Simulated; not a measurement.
# C2Cl6F6Si2, a composed functional: a self-consistent calculation at fixed positions

Program: an electronic-structure code (development build), plane waves with its own PAW datasets. The cell is strained, with displaced atoms. It was generated, and needn't be a real material.

## Input

Lengths are in Å, energies in eV and positions fractional. Keys for the starting density, mixing and convergence are left out.

```yaml
crystal:
  lattice:
    - [5.911633, 4.73348, -0.091866]
    - [5.969982, -4.805889, -0.010017]
    - [0.355954, 0.05242, -6.196275]
  atoms:
    - { symbol: C, position: [0.364515, 0.349231, 0.229435] }
    - { symbol: C, position: [0.663536, 0.637688, 0.760864] }
    - { symbol: Cl, position: [0.296435, 0.966962, 0.192641] }
    - { symbol: Cl, position: [0.05035, 0.712415, 0.801049] }
    - { symbol: Cl, position: [0.727225, 0.054399, 0.818185] }
    - { symbol: Cl, position: [0.957866, 0.299586, 0.204775] }
    - { symbol: F, position: [0.355983, 0.359683, 0.002629] }
    - { symbol: F, position: [0.633321, 0.623521, 0.965653] }
    - { symbol: Cl, position: [0.152068, 0.180901, 0.651778] }
    - { symbol: Cl, position: [0.820374, 0.8221, 0.360154] }
    - { symbol: Si, position: [0.210887, 0.198903, 0.338656] }
    - { symbol: Si, position: [0.808326, 0.786432, 0.681184] }
    - { symbol: F, position: [0.525346, 0.267515, 0.321278] }
    - { symbol: F, position: [0.692835, 0.463082, 0.690221] }
    - { symbol: F, position: [0.481148, 0.713516, 0.670718] }
    - { symbol: F, position: [0.291512, 0.53206, 0.30374] }
kpoints:
  mp_grid: { grid: [3, 3, 3], shift: [0.5, 0.0, 0.5] }
magnetization:
  spin_polarized: false
scf:
  occupations: { method: methfessel_paxton, width: 0.013 }
  lower_state_search: "off"
hamiltonian:
  pseudopotentials: { kind: paw }
  xc: { exchange: r2scan, correlation: pbesol }
basis:
  ecutwfc: 500
```

## Result

- Free energy: -13179.7926 eV per cell, -823.7370 eV per atom (its zero depends on the PAW datasets)
- Energy extrapolated to zero smearing: -13179.7926 eV per cell
- Valence electrons: 100
- k-points at the start of the run: 14
- Spin: not polarised

Electrons near each atom are the smooth valence density's integral over a sphere (radii in Å: C 1.06, Cl 1.28, F 0.96, Si 1.40). The spheres may overlap, only waves up to 11 Å⁻¹ are summed, and the values aren't ionic charges.

| Atom | Electrons |
|---|---|
| C 1 | 4.81 |
| C 2 | 5.31 |
| Cl 3 | 6.36 |
| Cl 4 | 6.36 |
| Cl 5 | 6.23 |
| Cl 6 | 6.30 |
| F 7 | 6.80 |
| F 8 | 6.95 |
| Cl 9 | 6.36 |
| Cl 10 | 6.34 |
| Si 11 | 4.54 |
| Si 12 | 4.54 |
| F 13 | 6.82 |
| F 14 | 6.83 |
| F 15 | 6.75 |
| F 16 | 6.76 |

Long-wave Fourier components of the smooth valence density, as its integral over the cell times exp(-iG·r), in electrons:

| h k l | d, Å | Re | Im |
|---|---|---|---|
| 0 1 0 | 7.480 | -13.0 | -1.69 |
| 1 0 0 | 7.384 | -12.7 | 0.45 |
| 0 0 1 | 6.192 | 1.22 | 1.27 |
| 1 1 0 | 5.928 | -3.02 | -0.07 |
| 1 0 1 | 4.878 | -21.7 | -0.15 |
| 0 1 1 | 4.837 | -21.1 | -2.72 |
| 1 -1 0 | 4.769 | 24.0 | -0.28 |
| 0 1 -1 | 4.706 | 13.6 | 0.48 |
| 1 0 -1 | 4.622 | 15.5 | -1.36 |
| 1 1 1 | 4.431 | 12.6 | 4.07 |
| 1 1 -1 | 4.147 | -13.7 | -1.85 |
| 1 -1 1 | 3.811 | 1.86 | 2.26 |
| 1 -1 -1 | 3.747 | 1.40 | -3.44 |
| 0 2 0 | 3.740 | -10.8 | -1.87 |

This state isn't known to be the ground state.
